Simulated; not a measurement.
# F, r2SCAN: a self-consistent calculation at fixed positions

Program: an electronic-structure code (development build), plane waves with its own PAW datasets. The system is an isolated atom, molecule or cluster in a periodic box.

## Input

Lengths are in Å, energies in eV and positions fractional. Keys for the starting density, mixing and convergence are left out.

```yaml
crystal:
  lattice:
    - [10.280199, 0.0, 0.0]
    - [0.0, 11.829931, 0.0]
    - [0.0, 0.0, 9.935313]
  atoms:
    - { symbol: F, position: [0.614516, 0.854994, 0.542246] }
kpoints:
  mp_grid: { grid: [1, 1, 1], shift: [0.0, 0.0, 0.0] }
magnetization:
  spin_polarized: false
scf:
  occupations: { method: fermi_dirac }
  lower_state_search: "off"
hamiltonian:
  pseudopotentials: { kind: paw }
  xc: r2scan
basis:
  ecutwfc: 500
```

## Result

- Free energy: -804.8860 eV per cell, -804.8860 eV per atom (its zero depends on the PAW datasets)
- Energy extrapolated to zero smearing: -804.7508 eV per cell
- Valence electrons: 7
- k-points at the start of the run: 1
- Spin: not polarised

Electrons near each atom are the smooth valence density's integral over a sphere (radii in Å: F 0.96). The spheres may overlap, only waves up to 11 Å⁻¹ are summed, and the values aren't ionic charges.

| Atom | Electrons |
|---|---|
| F 1 | 6.26 |

Long-wave Fourier components of the smooth valence density, as its integral over the cell times exp(-iG·r), in electrons:

| h k l | d, Å | Re | Im |
|---|---|---|---|
| 0 1 0 | 11.830 | 4.21 | 5.42 |
| 1 0 0 | 10.280 | -5.13 | 4.50 |
| 0 0 1 | 9.935 | -6.57 | 1.79 |
| 1 1 0 | 7.760 | -6.57 | -1.27 |
| 1 -1 0 | 7.760 | 0.40 | 6.68 |
| 0 1 1 | 7.608 | -5.33 | -4.02 |
| 0 1 -1 | 7.608 | -2.56 | -6.17 |
| 1 0 1 | 7.144 | 3.67 | -5.53 |
| 1 0 -1 | 7.144 | 5.96 | -2.91 |
| 1 1 1 | 6.115 | 6.50 | -0.48 |
| 1 1 -1 | 6.115 | 5.84 | 2.87 |
| 1 -1 1 | 6.115 | -2.08 | -6.17 |
| 1 -1 -1 | 6.115 | 1.33 | -6.37 |
| 0 2 0 | 5.915 | -1.61 | 6.28 |

This state isn't known to be the ground state.
